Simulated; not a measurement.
# Te2Ti2, PBE: a self-consistent calculation at fixed positions

Program: an electronic-structure code (development build), plane waves with its own PAW datasets. The cell matches entry 1539681 of the Crystallography Open Database, at 1.027 times its volume per atom.

## Input

Lengths are in Å, energies in eV and positions fractional. Keys for the starting density, mixing and convergence are left out.

```yaml
crystal:
  lattice:
    - [3.875731, 0.0, 0.0]
    - [-1.937866, 3.356482, 0.0]
    - [0.0, 0.0, 6.459216]
  atoms:
    - { symbol: Te, position: [0.3333, 0.6667, 0.25] }
    - { symbol: Te, position: [0.6666, 0.3333, 0.75] }
    - { symbol: Ti, position: [0.0, 0.0, 0.0] }
    - { symbol: Ti, position: [0.0, 0.0, 0.5] }
kpoints:
  mp_grid: { grid: [5, 5, 3], shift: [0.0, 0.0, 0.5] }
magnetization:
  spin_polarized: false
scf:
  occupations: { method: fermi_dirac }
  lower_state_search: "off"
hamiltonian:
  pseudopotentials: { kind: paw }
  xc: pbe
basis:
  ecutwfc: 420
```

## Result

- Free energy: -18961.4829 eV per cell, -4740.3707 eV per atom (its zero depends on the PAW datasets)
- Energy extrapolated to zero smearing: -18961.3942 eV per cell
- Valence electrons: 56
- k-points at the start of the run: 18
- Spin: not polarised

Electrons near each atom are the smooth valence density's integral over a sphere (radii in Å: Te 1.40, Ti 1.40). The spheres may overlap, only waves up to 11 Å⁻¹ are summed, and the values aren't ionic charges.

| Atom | Electrons |
|---|---|
| Te 1 | 14.36 |
| Te 2 | 14.36 |
| Ti 3 | 10.97 |
| Ti 4 | 10.97 |

Long-wave Fourier components of the smooth valence density, as its integral over the cell times exp(-iG·r), in electrons:

| h k l | d, Å | Re | Im |
|---|---|---|---|
| 0 1 0 | 3.357 | 5.63 | 0.00 |
| 1 0 0 | 3.357 | 5.62 | 0.00 |
| 1 -1 0 | 3.357 | 5.62 | 0.00 |
| 0 0 2 | 3.230 | -4.62 | 0.00 |
| 0 1 1 | 2.978 | 16.1 | 0.00 |
| 0 1 -1 | 2.978 | -16.1 | 0.00 |
| 1 0 1 | 2.978 | -16.1 | -0.01 |
| 1 0 -1 | 2.978 | 16.1 | 0.01 |
| 1 -1 1 | 2.978 | 16.1 | 0.01 |
| 1 -1 -1 | 2.978 | -16.1 | -0.01 |
| 0 1 2 | 2.327 | 18.7 | 0.00 |
| 0 1 -2 | 2.327 | 18.7 | 0.00 |
| 1 0 2 | 2.327 | 18.7 | 0.00 |
| 1 0 -2 | 2.327 | 18.7 | 0.00 |

This state isn't known to be the ground state.
